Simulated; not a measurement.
# Cs2TeBr6, PBE with spin-orbit coupling: a self-consistent calculation at fixed positions

Program: an electronic-structure code (development build), plane waves with its own PAW datasets. The cell matches entry 1541441 of the Crystallography Open Database, at 1.042 times its volume per atom.

## Input

Lengths are in Å, energies in eV and positions fractional. Keys for the starting density, mixing and convergence are left out.

```yaml
crystal:
  lattice:
    - [0.0, 5.518427, 5.518427]
    - [5.518427, 0.0, 5.518427]
    - [5.518427, 5.518427, 0.0]
  atoms:
    - { symbol: Cs, position: [0.25, 0.25, 0.25] }
    - { symbol: Cs, position: [0.75, 0.75, 0.75] }
    - { symbol: Te, position: [0.0, 0.0, 0.0] }
    - { symbol: Br, position: [0.76, 0.24, 0.24] }
    - { symbol: Br, position: [0.24, 0.76, 0.24] }
    - { symbol: Br, position: [0.24, 0.76, 0.76] }
    - { symbol: Br, position: [0.76, 0.24, 0.76] }
    - { symbol: Br, position: [0.24, 0.24, 0.76] }
    - { symbol: Br, position: [0.76, 0.76, 0.24] }
kpoints:
  mp_grid: { grid: [3, 3, 3], shift: [0.0, 0.0, 0.0] }
magnetization:
  noncollinear: true
  spin_orbit: true
scf:
  occupations: { method: fermi_dirac }
hamiltonian:
  pseudopotentials: { kind: paw_fr }
  xc: pbe
total_charge: -2
basis:
  ecutwfc: 420
```

## Result

- Free energy: -35031.6162 eV per cell, -3892.4018 eV per atom (its zero depends on the PAW datasets)
- Energy extrapolated to zero smearing: -35031.5710 eV per cell
- Valence electrons: 78
- k-points at the start of the run: 4
- Spin: spinor wavefunctions, with every site's spin moment under 0.01 μB

Electrons near each atom are the smooth valence density's integral over a sphere (radii in Å: Cs 1.40, Te 1.40, Br 1.40). The spheres may overlap, only waves up to 11 Å⁻¹ are summed, and the values aren't ionic charges.

| Atom | Electrons |
|---|---|
| Cs 1 | 6.71 |
| Cs 2 | 6.71 |
| Te 3 | 14.30 |
| Br 4 | 6.17 |
| Br 5 | 6.17 |
| Br 6 | 6.17 |
| Br 7 | 6.17 |
| Br 8 | 6.17 |
| Br 9 | 6.17 |

Long-wave Fourier components of the smooth valence density, as its integral over the cell times exp(-iG·r), in electrons:

| h k l | d, Å | Re | Im |
|---|---|---|---|
| 0 0 1 | 6.372 | 15.9 | 0.00 |
| 0 1 0 | 6.372 | 15.9 | 0.00 |
| 1 0 0 | 6.372 | 15.9 | 0.00 |
| 1 1 1 | 6.372 | 15.9 | 0.00 |
| 0 1 1 | 5.518 | 12.1 | 0.00 |
| 1 0 1 | 5.518 | 12.1 | 0.00 |
| 1 1 0 | 5.518 | 12.1 | 0.00 |
| 0 1 -1 | 3.902 | 12.0 | 0.00 |
| 1 0 -1 | 3.902 | 12.0 | 0.00 |
| 1 1 2 | 3.902 | 12.0 | 0.00 |
| 1 2 1 | 3.902 | 12.0 | 0.00 |
| 1 -1 0 | 3.902 | 12.0 | 0.00 |
| 2 1 1 | 3.902 | 12.0 | 0.00 |
| 0 1 2 | 3.328 | 9.72 | 0.00 |

This state isn't known to be the ground state.
